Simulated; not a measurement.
# SnSb, a composed functional: a self-consistent calculation at fixed positions

Program: an electronic-structure code (development build), plane waves with its own PAW datasets. The cell matches entry 1538645 of the Crystallography Open Database, at 1.024 times its volume per atom.

## Input

Lengths are in Å, energies in eV and positions fractional. Keys for the starting density, mixing and convergence are left out.

```yaml
crystal:
  lattice:
    - [3.529429, 0.0, 0.0]
    - [0.0, 3.529429, 0.0]
    - [0.0, 0.0, 3.529429]
  atoms:
    - { symbol: Sn, position: [0.5, 0.5, 0.5] }
    - { symbol: Sb, position: [0.0, 0.0, 0.0] }
kpoints:
  mp_grid: { grid: [3, 3, 3], shift: [0, 0, 0] }
magnetization:
  spin_polarized: false
scf:
  occupations: { method: fermi_dirac }
hamiltonian:
  pseudopotentials: { kind: paw }
  xc: { exchange: pbesol, correlation: pbesol, exx: { coeff: 0.376 } }
basis:
  ecutwfc: 420
```

## Result

The hybrid ran on the mesh above. Its free energy and density were then corrected to a 5×5×5 mesh, by adding the change that a PBEsol run showed between the two meshes.

- Free energy: -12431.2602 eV per cell, -6215.6301 eV per atom (its zero depends on the PAW datasets)
- Valence electrons: 29
- k-points at the start of the run: 4
- Spin: not polarised

Electrons near each atom are the smooth valence density's integral over a sphere (radii in Å: Sn 1.40, Sb 1.40). The spheres may overlap, only waves up to 11 Å⁻¹ are summed, and the values aren't ionic charges.

| Atom | Electrons |
|---|---|
| Sn 1 | 12.30 |
| Sb 2 | 13.15 |

Long-wave Fourier components of the smooth valence density, as its integral over the cell times exp(-iG·r), in electrons:

| h k l | d, Å | Re | Im |
|---|---|---|---|
| 0 0 1 | 3.529 | 0.77 | 0.00 |
| 0 1 0 | 3.529 | 0.77 | 0.00 |
| 1 0 0 | 3.529 | 0.77 | 0.00 |
| 0 1 1 | 2.496 | 14.3 | 0.00 |
| 0 1 -1 | 2.496 | 14.3 | 0.00 |
| 1 0 1 | 2.496 | 14.3 | 0.00 |
| 1 0 -1 | 2.496 | 14.3 | 0.00 |
| 1 1 0 | 2.496 | 14.3 | 0.00 |
| 1 -1 0 | 2.496 | 14.3 | 0.00 |
| 1 1 1 | 2.038 | 0.62 | 0.00 |
| 1 1 -1 | 2.038 | 0.62 | 0.00 |
| 1 -1 1 | 2.038 | 0.62 | 0.00 |
| 1 -1 -1 | 2.038 | 0.62 | 0.00 |
| 0 0 2 | 1.765 | 9.27 | 0.00 |

A later search on this cell and these settings reached a state 39 meV per atom lower, so the state above isn't the ground state.
